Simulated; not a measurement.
# Ge3Ti2PtSiTe2, r2SCAN: a self-consistent calculation at fixed positions

Program: an electronic-structure code (development build), plane waves with its own PAW datasets. The cell is a stack of two films. It was generated, and needn't be a real material.

## Input

Lengths are in Å, energies in eV and positions fractional. Keys for the starting density, mixing and convergence are left out.

```yaml
crystal:
  lattice:
    - [4.82705, -0.032043, 0.00755]
    - [-0.050063, 7.573889, 0.014342]
    - [0.010991, 0.013364, 6.99217]
  atoms:
    - { symbol: Ge, position: [0.915947, 0.72974, 0.102615] }
    - { symbol: Ge, position: [0.429005, 0.953754, 0.128988] }
    - { symbol: Ti, position: [0.925666, 0.068788, 0.096545] }
    - { symbol: Ti, position: [0.380716, 0.617887, 0.125908] }
    - { symbol: Ge, position: [0.606063, 0.348514, 0.338212] }
    - { symbol: Pt, position: [0.141032, 0.373191, 0.363477] }
    - { symbol: Si, position: [0.592773, 0.182544, 0.729307] }
    - { symbol: Te, position: [0.043457, 0.953007, 0.596849] }
    - { symbol: Te, position: [0.068514, 0.436738, 0.901187] }
kpoints:
  mp_grid: { grid: [4, 3, 3], shift: [0.5, 0.0, 0.5] }
magnetization:
  spin_polarized: false
scf:
  occupations: { method: fermi_dirac }
  lower_state_search: "off"
hamiltonian:
  pseudopotentials: { kind: paw }
  xc: r2scan
basis:
  ecutwfc: 500
```

## Result

- Free energy: -45078.9018 eV per cell, -5008.7669 eV per atom (its zero depends on the PAW datasets)
- Energy extrapolated to zero smearing: -45078.7945 eV per cell
- Valence electrons: 120
- k-points at the start of the run: 18
- Spin: not polarised

Electrons near each atom are the smooth valence density's integral over a sphere (radii in Å: Ge 1.40, Ti 1.40, Pt 1.40, Si 1.40, Te 1.40). The spheres may overlap, only waves up to 11 Å⁻¹ are summed, and the values aren't ionic charges.

| Atom | Electrons |
|---|---|
| Ge 1 | 12.99 |
| Ge 2 | 12.91 |
| Ti 3 | 10.68 |
| Ti 4 | 10.97 |
| Ge 5 | 13.01 |
| Pt 6 | 17.00 |
| Si 7 | 2.64 |
| Te 8 | 13.91 |
| Te 9 | 14.11 |

Long-wave Fourier components of the smooth valence density, as its integral over the cell times exp(-iG·r), in electrons:

| h k l | d, Å | Re | Im |
|---|---|---|---|
| 0 1 0 | 7.573 | -4.61 | -7.28 |
| 0 0 1 | 6.992 | 17.4 | -34.5 |
| 0 1 1 | 5.147 | -1.99 | 26.2 |
| 0 1 -1 | 5.128 | 0.90 | 10.8 |
| 1 0 0 | 4.827 | 22.8 | -13.0 |
| 1 -1 0 | 4.095 | 0.81 | 7.32 |
| 1 1 0 | 4.046 | -0.21 | 8.74 |
| 1 0 1 | 3.978 | 0.63 | 15.4 |
| 1 0 -1 | 3.966 | 1.90 | -11.6 |
| 0 2 0 | 3.787 | 17.0 | 24.5 |
| 1 -1 1 | 3.535 | -10.8 | 11.5 |
| 1 -1 -1 | 3.533 | -15.5 | 9.81 |
| 1 1 1 | 3.509 | -11.0 | -0.07 |
| 0 0 2 | 3.496 | 4.31 | -15.2 |

This state isn't known to be the ground state.
